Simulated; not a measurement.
# Cd2Cr4O8, PBE: a self-consistent calculation at fixed positions

Program: an electronic-structure code (development build), plane waves with its own PAW datasets. The cell is a slab in vacuum. It was generated, and needn't be a real material.

## Input

Lengths are in Å, energies in eV and positions fractional. Keys for the starting density, mixing and convergence are left out.

```yaml
crystal:
  lattice:
    - [10.464946, 0.0, 0.0]
    - [-1.748491, 5.765481, 0.0]
    - [0.0, 0.0, 19.4503195]
  atoms:
    - { symbol: Cd, position: [0.379757, 0.80099, 0.5369606] }
    - { symbol: Cd, position: [0.28981, 0.235232, 0.43701082] }
    - { symbol: Cr, position: [0.841741, 0.504607, 0.49303492], spin: 3.0 }
    - { symbol: Cr, position: [0.543736, 0.360971, 0.55129908], spin: 3.0 }
    - { symbol: Cr, position: [0.067752, 0.383956, 0.55816724], spin: 3.0 }
    - { symbol: Cr, position: [0.051676, 0.884965, 0.56298918], spin: 3.0 }
    - { symbol: O, position: [0.484586, 0.324909, 0.46043036] }
    - { symbol: O, position: [0.467041, 0.819958, 0.44335548] }
    - { symbol: O, position: [0.685693, 0.202932, 0.51741342] }
    - { symbol: O, position: [0.96131, 0.343421, 0.45830361] }
    - { symbol: O, position: [0.173563, 0.172344, 0.53301052] }
    - { symbol: O, position: [0.181209, 0.687651, 0.52328984] }
    - { symbol: O, position: [0.685553, 0.648186, 0.51463675] }
    - { symbol: O, position: [0.958543, 0.804274, 0.46763752] }
kpoints:
  mp_grid: { grid: [2, 3, 1], shift: [0.0, 0.5, 0.0] }
magnetization:
  spin_polarized: true
scf:
  occupations: { method: fermi_dirac, width: 0.0117 }
hamiltonian:
  pseudopotentials: { kind: paw }
  xc: pbe
efield:
  axis: 3
  dipole_correction: true
  amplitude: -0.024
basis:
  ecutwfc: 420
```

## Result

- Free energy: -34541.5046 eV per cell, -2467.2503 eV per atom (its zero depends on the PAW datasets)
- Energy extrapolated to zero smearing: -34541.5030 eV per cell
- Valence electrons: 144
- k-points at the start of the run: 4
- Spin: collinear
- Total spin moment of the cell: about 12.0 μB

Electrons near each atom are the smooth valence density's integral over a sphere (radii in Å: Cd 1.40, Cr 1.40, O 0.95). The spheres may overlap, only waves up to 11 Å⁻¹ are summed, and the values aren't ionic charges. The spin moments are the program's own, from other spheres that don't overlap.

| Atom | Electrons | Spin moment, μB |
|---|---|---|
| Cd 1 | 18.87 | 0.00 |
| Cd 2 | 18.63 | 0.01 |
| Cr 3 | 13.44 | 2.01 |
| Cr 4 | 13.28 | 2.28 |
| Cr 5 | 13.19 | 2.79 |
| Cr 6 | 13.18 | 2.74 |
| O 7 | 5.53 | -0.17 |
| O 8 | 5.32 | -0.60 |
| O 9 | 5.40 | -0.27 |
| O 10 | 5.43 | -0.32 |
| O 11 | 5.63 | -0.04 |
| O 12 | 5.59 | 0.01 |
| O 13 | 5.41 | -0.27 |
| O 14 | 5.46 | -0.27 |

Long-wave Fourier components of the smooth valence density, as the integral over the cell of the density times exp(-iG·r), in electrons:

| h k l | d, Å | Re | Im |
|---|---|---|---|
| 0 0 1 | 19.450 | -137 | 7.77 |
| 1 0 0 | 10.014 | 0.83 | -24.7 |
| 0 0 2 | 9.725 | 116 | -14.4 |
| 1 0 1 | 8.904 | -0.79 | 26.9 |
| 1 0 -1 | 8.904 | -0.42 | 17.5 |
| 1 0 2 | 6.977 | -0.03 | -23.0 |
| 1 0 -2 | 6.977 | 0.13 | -7.16 |
| 0 0 3 | 6.483 | -87.1 | 19.1 |
| 1 -1 0 | 5.773 | -0.75 | -21.3 |
| 0 1 0 | 5.766 | -15.0 | -9.46 |
| 1 -1 1 | 5.535 | 1.44 | 14.2 |
| 1 -1 -1 | 5.535 | 2.13 | 26.7 |
| 0 1 1 | 5.528 | 8.15 | 7.53 |
| 0 1 -1 | 5.528 | 21.7 | 8.86 |

This state isn't known to be the ground state.
